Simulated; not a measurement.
# Pd4Pr2, PBE: a self-consistent calculation at fixed positions

Program: an electronic-structure code (development build), plane waves with its own PAW datasets. The cell is strained, with displaced atoms. It was generated, and needn't be a real material.

## Input

Lengths are in Å, energies in eV and positions fractional. Keys for the starting density, mixing and convergence are left out.

```yaml
crystal:
  lattice:
    - [-1.833902, 6.249482, 4.949794]
    - [3.855699, -0.036405, 0.12433]
    - [1.761092, 1.939246, -4.799594]
  atoms:
    - { symbol: Pd, position: [0.382347, 0.254726, 0.857617], spin: 1.0 }
    - { symbol: Pd, position: [0.875937, 0.197101, 0.374107], spin: 1.0 }
    - { symbol: Pd, position: [0.119885, 0.753536, 0.622079], spin: 1.0 }
    - { symbol: Pd, position: [0.623052, 0.767506, 0.123057], spin: 1.0 }
    - { symbol: Pr, position: [0.989138, 0.994152, 0.008297], spin: 2.0 }
    - { symbol: Pr, position: [0.516443, 0.017408, 0.509193], spin: 2.0 }
kpoints:
  mp_grid: { grid: [3, 5, 4], shift: [0.0, 0.0, 0.0] }
magnetization:
  spin_polarized: true
scf:
  occupations: { method: gaussian, width: 0.0307 }
hamiltonian:
  pseudopotentials: { kind: paw }
  xc: pbe
basis:
  ecutwfc: 420
```

## Result

- Free energy: -41762.5823 eV per cell, -6960.4304 eV per atom (its zero depends on the PAW datasets)
- Energy extrapolated to zero smearing: -41762.5793 eV per cell
- Valence electrons: 98
- k-points at the start of the run: 31
- Spin: collinear
- Total spin moment of the cell: about 4.8 μB

Electrons near each atom are the smooth valence density's integral over a sphere (radii in Å: Pd 1.40, Pr 1.40). The spheres may overlap, only waves up to 11 Å⁻¹ are summed, and the values aren't ionic charges. The spin moments are the program's own, from other spheres that don't overlap.

| Atom | Electrons | Spin moment, μB |
|---|---|---|
| Pd 1 | 17.17 | -0.04 |
| Pd 2 | 17.25 | -0.04 |
| Pd 3 | 17.18 | -0.04 |
| Pd 4 | 17.23 | -0.04 |
| Pr 5 | 10.41 | 2.22 |
| Pr 6 | 10.40 | 2.19 |

Long-wave Fourier components of the smooth valence density, as its integral over the cell times exp(-iG·r), in electrons:

| h k l | d, Å | Re | Im |
|---|---|---|---|
| 1 0 0 | 7.652 | -0.20 | 2.64 |
| 0 0 1 | 5.008 | -1.25 | 1.05 |
| 1 0 -1 | 4.889 | -42.7 | 3.02 |
| 2 0 0 | 3.826 | 17.4 | -0.54 |
| 1 0 1 | 3.725 | 14.3 | -1.03 |
| 0 1 0 | 3.662 | 19.9 | 0.16 |
| 2 0 -1 | 3.582 | 1.18 | 0.10 |
| 1 -1 -1 | 3.507 | 5.59 | 1.79 |
| 1 -1 0 | 3.481 | 2.74 | 3.10 |
| 0 1 1 | 3.363 | -0.88 | -2.64 |
| 1 1 0 | 3.150 | 2.21 | 6.73 |
| 2 -1 -1 | 3.039 | -1.36 | -0.31 |
| 2 -1 0 | 2.832 | -33.0 | 2.01 |
| 1 1 1 | 2.776 | -32.8 | -4.41 |

This state isn't known to be the ground state. An open f shell has many self-consistent states, and a run often ends in a higher one.
